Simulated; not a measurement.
# Ir4Ho4, RPBE: a self-consistent calculation at fixed positions

Program: an electronic-structure code (development build), plane waves with its own PAW datasets. The cell is disordered. It was generated, and needn't be a real material.

## Input

Lengths are in Å, energies in eV and positions fractional. Keys for the starting density, mixing and convergence are left out.

```yaml
crystal:
  lattice:
    - [5.406899, -0.271522, 0.092602]
    - [-0.433896, 4.828949, 0.508509]
    - [-0.119156, -0.810628, 6.752874]
  atoms:
    - { symbol: Ir, position: [0.42569, 0.234258, 0.504044] }
    - { symbol: Ir, position: [0.772628, 0.556157, 0.350563] }
    - { symbol: Ir, position: [0.917792, 0.082778, 0.090562] }
    - { symbol: Ir, position: [0.909876, 0.578487, 0.998069] }
    - { symbol: Ho, position: [0.686007, 0.903032, 0.732765] }
    - { symbol: Ho, position: [0.412285, 0.332441, 0.949003] }
    - { symbol: Ho, position: [0.150409, 0.639622, 0.633791] }
    - { symbol: Ho, position: [0.322476, 0.821972, 0.217221] }
kpoints:
  mp_grid: { grid: [4, 4, 3], shift: [0.0, 0.5, 0.5] }
magnetization:
  spin_polarized: false
scf:
  occupations: { method: fermi_dirac, width: 0.0222 }
  lower_state_search: "off"
hamiltonian:
  pseudopotentials: { kind: paw }
  xc: rpbe
basis:
  ecutwfc: 420
```

## Result

- Free energy: -93107.5166 eV per cell, -11638.4396 eV per atom (its zero depends on the PAW datasets)
- Energy extrapolated to zero smearing: -93107.4077 eV per cell
- Valence electrons: 152
- k-points at the start of the run: 24
- Spin: not polarised

Electrons near each atom are the smooth valence density's integral over a sphere (radii in Å: Ir 1.40, Ho 1.40). The spheres may overlap, only waves up to 11 Å⁻¹ are summed, and the values aren't ionic charges.

| Atom | Electrons |
|---|---|
| Ir 1 | 15.97 |
| Ir 2 | 15.93 |
| Ir 3 | 15.97 |
| Ir 4 | 16.25 |
| Ho 5 | 19.16 |
| Ho 6 | 19.13 |
| Ho 7 | 19.20 |
| Ho 8 | 19.15 |

Long-wave Fourier components of the smooth valence density, as its integral over the cell times exp(-iG·r), in electrons:

| h k l | d, Å | Re | Im |
|---|---|---|---|
| 0 0 1 | 6.802 | 10.9 | 0.45 |
| 1 0 0 | 5.364 | -5.84 | -1.05 |
| 0 1 0 | 4.829 | -9.50 | 14.4 |
| 1 0 1 | 4.219 | 7.24 | 2.32 |
| 1 0 -1 | 4.204 | 13.3 | 10.8 |
| 0 1 -1 | 3.961 | 2.52 | -8.34 |
| 0 1 1 | 3.915 | 3.69 | -9.30 |
| 1 -1 0 | 3.861 | -7.15 | -14.5 |
| 0 0 2 | 3.401 | 6.05 | -14.5 |
| 1 -1 1 | 3.376 | -3.20 | 11.8 |
| 1 1 0 | 3.367 | -11.5 | 23.8 |
| 1 -1 -1 | 3.340 | 28.3 | 0.59 |
| 1 1 -1 | 3.025 | 46.4 | 16.3 |
| 1 1 1 | 3.010 | -32.2 | -22.0 |

This state isn't known to be the ground state.
